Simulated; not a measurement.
# ZnPtC6N6, r2SCAN: a self-consistent calculation at fixed positions

Program: an electronic-structure code (development build), plane waves with its own PAW datasets. The cell is strained, with displaced atoms. It was generated, and needn't be a real material.

## Input

Lengths are in Å, energies in eV and positions fractional. Keys for the starting density, mixing and convergence are left out.

```yaml
crystal:
  lattice:
    - [-0.01295085, 5.47030222, 5.45078318]
    - [5.29632624, -0.01623721, 5.45406954]
    - [5.27594103, 5.45320337, 0.004148]
  atoms:
    - { symbol: Zn, position: [0.49730276, 0.50244921, 0.50063561] }
    - { symbol: Pt, position: [0.00103493, 0.99832201, 0.00037014] }
    - { symbol: C, position: [0.1953018, 0.1933993, 0.80736277] }
    - { symbol: C, position: [0.80864587, 0.80929235, 0.19060191] }
    - { symbol: C, position: [0.8091183, 0.19002344, 0.19134396] }
    - { symbol: C, position: [0.1910668, 0.80864085, 0.8072743] }
    - { symbol: C, position: [0.19235515, 0.8066838, 0.19416912] }
    - { symbol: C, position: [0.80778627, 0.19192026, 0.80630385] }
    - { symbol: "N", position: [0.29484432, 0.30028151, 0.701893] }
    - { symbol: "N", position: [0.703075, 0.70377466, 0.29436527] }
    - { symbol: "N", position: [0.70389639, 0.29582551, 0.29841849] }
    - { symbol: "N", position: [0.29936258, 0.70101223, 0.70240305] }
    - { symbol: "N", position: [0.29835016, 0.70247734, 0.29794946] }
    - { symbol: "N", position: [0.70177769, 0.29975475, 0.70126908] }
kpoints:
  mp_grid: { grid: [3, 3, 3], shift: [0.0, 0.5, 0.0] }
magnetization:
  spin_polarized: false
scf:
  occupations: { method: fermi_dirac }
  lower_state_search: "off"
hamiltonian:
  pseudopotentials: { kind: paw }
  xc: r2scan
basis:
  ecutwfc: 500
```

## Result

- Free energy: -19676.6653 eV per cell, -1405.4761 eV per atom (its zero depends on the PAW datasets)
- Energy extrapolated to zero smearing: -19676.6653 eV per cell
- Valence electrons: 84
- k-points at the start of the run: 14
- Spin: not polarised

Electrons near each atom are the smooth valence density's integral over a sphere (radii in Å: Zn 1.40, Pt 1.40, C 1.06, N 1.02). The spheres may overlap, only waves up to 11 Å⁻¹ are summed, and the values aren't ionic charges.

| Atom | Electrons |
|---|---|
| Zn 1 | 11.19 |
| Pt 2 | 17.48 |
| C 3 | 4.73 |
| C 4 | 4.65 |
| C 5 | 4.80 |
| C 6 | 4.80 |
| C 7 | 4.64 |
| C 8 | 4.61 |
| N 9 | 5.41 |
| N 10 | 5.34 |
| N 11 | 5.41 |
| N 12 | 5.43 |
| N 13 | 5.35 |
| N 14 | 5.32 |

Long-wave Fourier components of the smooth valence density, as its integral over the cell times exp(-iG·r), in electrons:

| h k l | d, Å | Re | Im |
|---|---|---|---|
| 0 1 0 | 6.254 | 4.08 | 0.35 |
| 1 0 0 | 6.249 | 4.17 | -0.30 |
| 1 1 1 | 6.229 | 3.96 | 0.04 |
| 0 0 1 | 6.222 | 4.08 | 0.00 |
| 1 0 1 | 5.470 | 44.2 | 0.03 |
| 1 1 0 | 5.450 | 44.1 | 0.20 |
| 0 1 1 | 5.293 | 43.8 | -0.21 |
| 2 1 1 | 3.861 | 14.3 | 0.07 |
| 0 1 -1 | 3.861 | 14.4 | 0.42 |
| 1 -1 0 | 3.815 | 14.4 | 0.34 |
| 1 2 1 | 3.800 | 14.3 | -0.02 |
| 1 0 -1 | 3.794 | 14.2 | 0.31 |
| 1 1 2 | 3.792 | 14.2 | 0.02 |
| 1 -1 1 | 3.293 | 3.62 | -0.40 |

This state isn't known to be the ground state.
